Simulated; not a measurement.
# Nd2Co2SiC, a composed functional: a self-consistent calculation at fixed positions

Program: an electronic-structure code (development build), plane waves with its own PAW datasets. The cell matches entry 4338729 of the Crystallography Open Database, at 0.999 times its volume per atom.

## Input

Lengths are in Å, energies in eV and positions fractional. Keys for the starting density, mixing and convergence are left out.

```yaml
crystal:
  lattice:
    - [-1.988437, 3.046138, 4.450241]
    - [3.976874, 0.0, 0.0]
    - [1.988437, 3.046138, -4.450241]
  atoms:
    - { symbol: Nd, position: [0.30941, 0.80941, 0.69059] }
    - { symbol: Nd, position: [0.69059, 0.19059, 0.30941] }
    - { symbol: Co, position: [0.7949, 0.5, 0.7949] }
    - { symbol: Co, position: [0.2051, 0.5, 0.2051] }
    - { symbol: Si, position: [0.0, 0.0, 0.0] }
    - { symbol: C, position: [0.5, 0.5, 0.5] }
kpoints:
  mp_grid: { grid: [4, 5, 4], shift: [0.0, 0.5, 0.0] }
magnetization:
  spin_polarized: false
scf:
  occupations: { method: fermi_dirac, width: 0.0184 }
  lower_state_search: "off"
hamiltonian:
  pseudopotentials: { kind: paw }
  xc: { exchange: { pbe: 0.66, rpbe: 0.34 }, correlation: pbe }
basis:
  ecutwfc: 420
```

## Result

- Free energy: -25811.7744 eV per cell, -4301.9624 eV per atom (its zero depends on the PAW datasets)
- Energy extrapolated to zero smearing: -25811.7448 eV per cell
- Valence electrons: 70
- k-points at the start of the run: 27
- Spin: not polarised

Electrons near each atom are the smooth valence density's integral over a sphere (radii in Å: Nd 1.40, Co 1.39, Si 1.40, C 1.06). The spheres may overlap, only waves up to 11 Å⁻¹ are summed, and the values aren't ionic charges.

| Atom | Electrons |
|---|---|
| Nd 1 | 11.57 |
| Nd 2 | 11.57 |
| Co 3 | 17.25 |
| Co 4 | 17.25 |
| Si 5 | 3.50 |
| C 6 | 3.99 |

Long-wave Fourier components of the smooth valence density, as its integral over the cell times exp(-iG·r), in electrons:

| h k l | d, Å | Re | Im |
|---|---|---|---|
| 0 0 1 | 5.027 | 0.17 | 0.00 |
| 1 0 0 | 5.027 | 0.17 | 0.00 |
| 1 0 -1 | 4.450 | 21.0 | 0.00 |
| 0 1 0 | 3.631 | -22.8 | 0.00 |
| 1 -1 -1 | 3.631 | -22.8 | 0.00 |
| 0 1 1 | 3.330 | -18.1 | 0.00 |
| 1 -1 0 | 3.330 | -18.1 | 0.00 |
| 1 0 1 | 3.046 | -4.60 | 0.00 |
| 1 0 -2 | 2.667 | 15.2 | 0.00 |
| 2 0 -1 | 2.667 | 15.2 | 0.00 |
| 0 1 -1 | 2.666 | 4.38 | 0.00 |
| 1 1 0 | 2.666 | 4.38 | 0.00 |
| 1 -1 -2 | 2.666 | 4.38 | 0.00 |
| 2 -1 -1 | 2.666 | 4.38 | 0.00 |

This state isn't known to be the ground state.
